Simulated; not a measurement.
# F6Rb2Co, revPBE: a self-consistent calculation at fixed positions

Program: an electronic-structure code (development build), plane waves with its own PAW datasets. The cell is strained, with displaced atoms. It was generated, and needn't be a real material.

## Input

Lengths are in Å, energies in eV and positions fractional. Keys for the starting density, mixing and convergence are left out.

```yaml
crystal:
  lattice:
    - [0.208337, 4.204544, 3.925993]
    - [4.513285, -0.125596, 4.259926]
    - [4.302541, 4.327733, 0.085148]
  atoms:
    - { symbol: F, position: [0.811676, 0.179325, 0.206671] }
    - { symbol: F, position: [0.21012, 0.843328, 0.162851] }
    - { symbol: F, position: [0.211625, 0.783007, 0.755103] }
    - { symbol: F, position: [0.786168, 0.175426, 0.817036] }
    - { symbol: F, position: [0.231469, 0.201301, 0.791144] }
    - { symbol: F, position: [0.813781, 0.792997, 0.199403] }
    - { symbol: Rb, position: [0.25871, 0.241596, 0.249276] }
    - { symbol: Rb, position: [0.777965, 0.741839, 0.769643] }
    - { symbol: Co, position: [0.044583, 0.957122, 0.013079] }
kpoints:
  mp_grid: { grid: [4, 4, 4], shift: [0.5, 0.5, 0.5] }
magnetization:
  spin_polarized: false
scf:
  occupations: { method: fermi_dirac }
  lower_state_search: "off"
hamiltonian:
  pseudopotentials: { kind: paw }
  xc: revpbe
basis:
  ecutwfc: 420
```

## Result

- Free energy: -16531.6771 eV per cell, -1836.8530 eV per atom (its zero depends on the PAW datasets)
- Energy extrapolated to zero smearing: -16531.5636 eV per cell
- Valence electrons: 77
- k-points at the start of the run: 32
- Spin: not polarised

Electrons near each atom are the smooth valence density's integral over a sphere (radii in Å: F 0.96, Rb 1.40, Co 1.39). The spheres may overlap, only waves up to 11 Å⁻¹ are summed, and the values aren't ionic charges.

| Atom | Electrons |
|---|---|
| F 1 | 6.71 |
| F 2 | 7.31 |
| F 3 | 6.68 |
| F 4 | 6.70 |
| F 5 | 6.73 |
| F 6 | 6.85 |
| Rb 7 | 7.49 |
| Rb 8 | 7.49 |
| Co 9 | 21.49 |

Long-wave Fourier components of the smooth valence density, as its integral over the cell times exp(-iG·r), in electrons:

| h k l | d, Å | Re | Im |
|---|---|---|---|
| 0 1 0 | 5.138 | 28.6 | 3.85 |
| 1 1 1 | 4.934 | 20.8 | -0.90 |
| 0 0 1 | 4.797 | 26.8 | -0.24 |
| 1 0 0 | 4.609 | 24.7 | -4.64 |
| 1 0 1 | 4.323 | 17.2 | -4.44 |
| 0 1 1 | 4.287 | 16.2 | 0.72 |
| 1 1 0 | 4.030 | 16.2 | 1.89 |
| 1 2 1 | 3.095 | 12.5 | -0.89 |
| 1 1 2 | 3.050 | 12.8 | -8.01 |
| 0 1 -1 | 3.039 | 15.8 | 5.96 |
| 1 -1 0 | 3.038 | 13.1 | -8.45 |
| 2 1 1 | 2.864 | 10.5 | -3.29 |
| 1 0 -1 | 2.800 | 11.3 | 0.10 |
| 0 2 1 | 2.662 | 11.4 | 2.36 |

This state isn't known to be the ground state.
